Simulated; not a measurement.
# Na3As, r2SCAN: a self-consistent calculation at fixed positions

Program: an electronic-structure code (development build), plane waves with its own PAW datasets. The cell is a crystal's, with a point defect. It was generated, and needn't be a real material.

## Input

Lengths are in Å, energies in eV and positions fractional. Keys for the starting density, mixing and convergence are left out.

```yaml
crystal:
  lattice:
    - [0.000402, 3.531087, 3.546197]
    - [3.497522, 0.0153, 3.531298]
    - [3.452251, 3.470918, 0.06057]
  atoms:
    - { symbol: Na, position: [0.981347, 0.979926, 0.007328] }
    - { symbol: Na, position: [0.476719, 0.534447, 0.474699] }
    - { symbol: Na, position: [0.269496, 0.267717, 0.199839] }
    - { symbol: As, position: [0.75735, 0.757604, 0.746988] }
kpoints:
  mp_grid: { grid: [5, 5, 5], shift: [0.0, 0.5, 0.0] }
magnetization:
  spin_polarized: false
scf:
  occupations: { method: fermi_dirac }
  lower_state_search: "off"
hamiltonian:
  pseudopotentials: { kind: paw }
  xc: r2scan
basis:
  ecutwfc: 500
```

## Result

- Free energy: -9332.3381 eV per cell, -2333.0845 eV per atom (its zero depends on the PAW datasets)
- Energy extrapolated to zero smearing: -9332.3381 eV per cell
- Valence electrons: 42
- k-points at the start of the run: 63
- Spin: not polarised

Electrons near each atom are the smooth valence density's integral over a sphere (radii in Å: Na 1.40, As 1.40). The spheres may overlap, only waves up to 11 Å⁻¹ are summed, and the values aren't ionic charges.

| Atom | Electrons |
|---|---|
| Na 1 | 8.35 |
| Na 2 | 8.35 |
| Na 3 | 8.24 |
| As 4 | 14.04 |

Long-wave Fourier components of the smooth valence density, as the integral over the cell of the density times exp(-iG·r), in electrons:

| h k l | d, Å | Re | Im |
|---|---|---|---|
| 1 1 1 | 4.061 | -1.63 | -3.95 |
| 1 0 0 | 4.061 | -0.31 | 4.58 |
| 0 1 0 | 4.038 | -0.13 | 7.26 |
| 0 0 1 | 3.969 | 2.13 | 3.52 |
| 1 1 0 | 3.508 | -4.06 | 3.88 |
| 1 0 1 | 3.493 | -4.26 | 1.57 |
| 0 1 1 | 3.474 | -3.91 | -0.94 |
| 2 1 1 | 2.502 | 26.5 | 2.01 |
| 1 2 1 | 2.485 | 26.5 | -0.08 |
| 1 -1 0 | 2.479 | 26.5 | 2.05 |
| 1 0 -1 | 2.452 | 26.0 | -2.22 |
| 0 1 -1 | 2.449 | 25.6 | -4.26 |
| 1 1 2 | 2.447 | 25.9 | 4.26 |
| 2 2 1 | 2.130 | -0.10 | 4.12 |

This state isn't known to be the ground state.
